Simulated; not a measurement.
# TeO, r2SCAN: a self-consistent calculation at fixed positions

Program: an electronic-structure code (development build), plane waves with its own PAW datasets. The cell is a known structure type with other elements put in, then strained and with its atoms displaced. It was generated, and needn't be a real material.

## Input

Lengths are in Å, energies in eV and positions fractional. Keys for the starting density, mixing and convergence are left out.

```yaml
crystal:
  lattice:
    - [3.154471, -0.051109, -0.053172]
    - [-0.051109, 3.093782, -0.123083]
    - [-0.072122, -0.166949, 4.039578]
  atoms:
    - { symbol: Te, position: [0.065748, 0.131051, 0.990899] }
    - { symbol: O, position: [0.448313, 0.497429, 0.496348] }
kpoints:
  mp_grid: { grid: [6, 6, 5], shift: [0.0, 0.0, 0.0] }
magnetization:
  spin_polarized: false
scf:
  occupations: { method: fermi_dirac }
  lower_state_search: "off"
hamiltonian:
  pseudopotentials: { kind: paw }
  xc: r2scan
basis:
  ecutwfc: 500
```

## Result

- Free energy: -7559.6807 eV per cell, -3779.8403 eV per atom (its zero depends on the PAW datasets)
- Energy extrapolated to zero smearing: -7559.6631 eV per cell
- Valence electrons: 22
- k-points at the start of the run: 92
- Spin: not polarised

Electrons near each atom are the smooth valence density's integral over a sphere (radii in Å: Te 1.40, O 0.95). The spheres may overlap, only waves up to 11 Å⁻¹ are summed, and the values aren't ionic charges.

| Atom | Electrons |
|---|---|
| Te 1 | 13.68 |
| O 2 | 5.37 |

Long-wave Fourier components of the smooth valence density, as its integral over the cell times exp(-iG·r), in electrons:

| h k l | d, Å | Re | Im |
|---|---|---|---|
| 0 0 1 | 4.028 | 6.20 | 0.53 |
| 1 0 0 | 3.152 | 4.42 | -5.31 |
| 0 1 0 | 3.085 | 1.87 | -6.98 |
| 0 1 -1 | 2.552 | 8.95 | -6.15 |
| 1 0 -1 | 2.527 | 10.7 | -2.42 |
| 1 0 1 | 2.439 | 10.7 | -1.36 |
| 0 1 1 | 2.358 | 8.92 | -4.94 |
| 1 -1 0 | 2.244 | 9.41 | 3.73 |
| 1 1 0 | 2.167 | 5.18 | -5.12 |
| 0 0 2 | 2.014 | 9.20 | 0.87 |
| 1 -1 1 | 1.989 | 2.58 | 1.73 |
| 1 1 -1 | 1.978 | -1.10 | -6.56 |
| 1 -1 -1 | 1.933 | 2.73 | 1.21 |
| 1 1 1 | 1.846 | -0.34 | -5.88 |

This state isn't known to be the ground state.
